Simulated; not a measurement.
# Er2As4Cu2, a composed functional: a self-consistent calculation at fixed positions

Program: an electronic-structure code (development build), plane waves with its own PAW datasets. The cell is strained, with displaced atoms. It was generated, and needn't be a real material.

## Input

Lengths are in Å, energies in eV and positions fractional. Keys for the starting density, mixing and convergence are left out.

```yaml
crystal:
  lattice:
    - [3.973391, 0.05436, 0.074356]
    - [0.05436, 3.990632, -0.072703]
    - [0.188575, -0.184382, 9.700872]
  atoms:
    - { symbol: Er, position: [0.253521, 0.262574, 0.237669] }
    - { symbol: Er, position: [0.763377, 0.746949, 0.76906] }
    - { symbol: As, position: [0.766267, 0.256766, 0.998615] }
    - { symbol: As, position: [0.275445, 0.773545, 0.997193] }
    - { symbol: As, position: [0.749548, 0.74779, 0.334781] }
    - { symbol: As, position: [0.265689, 0.25475, 0.661186] }
    - { symbol: Cu, position: [0.761599, 0.244212, 0.500397] }
    - { symbol: Cu, position: [0.254298, 0.778652, 0.496156] }
kpoints:
  mp_grid: { grid: [5, 5, 2], shift: [0.0, 0.0, 0.0] }
magnetization:
  spin_polarized: false
scf:
  occupations: { method: fermi_dirac }
  lower_state_search: standard
hamiltonian:
  pseudopotentials: { kind: paw }
  xc: { exchange: r2scan, correlation: pbesol }
basis:
  ecutwfc: 500
```

## Result

- Free energy: -56975.1668 eV per cell, -7121.8959 eV per atom (its zero depends on the PAW datasets)
- Energy extrapolated to zero smearing: -56974.8030 eV per cell
- Valence electrons: 142
- k-points at the start of the run: 26
- Spin: not polarised

Electrons near each atom are the smooth valence density's integral over a sphere (radii in Å: Er 1.40, As 1.40, Cu 1.40). The spheres may overlap, only waves up to 11 Å⁻¹ are summed, and the values aren't ionic charges.

| Atom | Electrons |
|---|---|
| Er 1 | 19.95 |
| Er 2 | 19.96 |
| As 3 | 14.03 |
| As 4 | 14.04 |
| As 5 | 14.31 |
| As 6 | 14.29 |
| Cu 7 | 18.58 |
| Cu 8 | 18.59 |

Long-wave Fourier components of the smooth valence density, as the integral over the cell of the density times exp(-iG·r), in electrons:

| h k l | d, Å | Re | Im |
|---|---|---|---|
| 0 0 1 | 9.691 | -19.0 | -0.30 |
| 0 0 2 | 4.845 | 11.7 | 2.62 |
| 0 1 0 | 3.987 | 2.55 | -0.31 |
| 1 0 0 | 3.970 | -0.08 | 0.06 |
| 0 1 -1 | 3.738 | 10.5 | 0.31 |
| 1 0 1 | 3.725 | -13.9 | 1.81 |
| 0 1 1 | 3.639 | -14.5 | 1.84 |
| 1 0 -1 | 3.624 | 12.5 | 0.25 |
| 0 0 3 | 3.230 | 3.03 | 1.22 |
| 0 1 -2 | 3.138 | 31.2 | -1.05 |
| 1 0 2 | 3.131 | -23.6 | 1.05 |
| 0 1 2 | 3.023 | -18.8 | -0.18 |
| 1 0 -2 | 3.014 | 22.3 | -1.26 |
| 1 1 0 | 2.854 | -0.20 | -4.43 |

This state isn't known to be the ground state. Spin polarisation was switched off, and a magnetic state may lie much lower.
